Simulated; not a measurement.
# Dy4Tb2, PBE: a self-consistent calculation at fixed positions

Program: an electronic-structure code (development build), plane waves with its own PAW datasets. The cell is a known structure type with other elements put in, then strained and with its atoms displaced. It was generated, and needn't be a real material.

## Input

Lengths are in Å, energies in eV and positions fractional. Keys for the starting density, mixing and convergence are left out.

```yaml
crystal:
  lattice:
    - [2.647073, 4.586709, 0.04356]
    - [-2.66185, 4.59524, 0.034016]
    - [0.011977, 0.056203, 6.68603]
  atoms:
    - { symbol: Dy, position: [0.996528, 0.029581, 0.992113] }
    - { symbol: Dy, position: [0.994458, 0.979018, 0.5046] }
    - { symbol: Dy, position: [0.364173, 0.335912, 0.763173] }
    - { symbol: Dy, position: [0.657232, 0.672337, 0.271846] }
    - { symbol: Tb, position: [0.350809, 0.327594, 0.26609] }
    - { symbol: Tb, position: [0.674773, 0.684397, 0.782803] }
kpoints:
  mp_grid: { grid: [4, 4, 3], shift: [0.5, 0.0, 0.5] }
magnetization:
  spin_polarized: false
scf:
  occupations: { method: fermi_dirac }
  lower_state_search: "off"
hamiltonian:
  pseudopotentials: { kind: paw }
  xc: pbe
basis:
  ecutwfc: 420
```

## Result

- Free energy: -62284.2855 eV per cell, -10380.7142 eV per atom (its zero depends on the PAW datasets)
- Energy extrapolated to zero smearing: -62282.2414 eV per cell
- Valence electrons: 118
- k-points at the start of the run: 24
- Spin: not polarised

Electrons near each atom are the smooth valence density's integral over a sphere (radii in Å: Dy 1.40, Tb 1.40). The spheres may overlap, only waves up to 11 Å⁻¹ are summed, and the values aren't ionic charges.

| Atom | Electrons |
|---|---|
| Dy 1 | 18.01 |
| Dy 2 | 18.01 |
| Dy 3 | 18.08 |
| Dy 4 | 18.07 |
| Tb 5 | 17.04 |
| Tb 6 | 17.06 |

Long-wave Fourier components of the smooth valence density, as its integral over the cell times exp(-iG·r), in electrons:

| h k l | d, Å | Re | Im |
|---|---|---|---|
| 0 0 1 | 6.685 | 0.77 | 1.25 |
| 0 1 0 | 4.602 | 2.86 | 0.04 |
| 1 1 0 | 4.590 | 2.97 | 3.13 |
| 1 0 0 | 4.589 | -3.06 | 3.49 |
| 1 1 1 | 3.814 | -4.66 | -4.27 |
| 1 0 1 | 3.804 | 0.14 | 2.31 |
| 0 1 1 | 3.800 | 0.95 | -2.23 |
| 0 1 -1 | 3.781 | -1.54 | -5.10 |
| 1 0 -1 | 3.763 | -0.46 | -0.68 |
| 1 1 -1 | 3.755 | 3.48 | -6.29 |
| 0 0 2 | 3.343 | -23.2 | 14.0 |
| 1 1 2 | 2.724 | 45.6 | -8.25 |
| 1 0 2 | 2.717 | 44.6 | -6.14 |
| 0 1 2 | 2.711 | 40.3 | -5.13 |

This state isn't known to be the ground state.
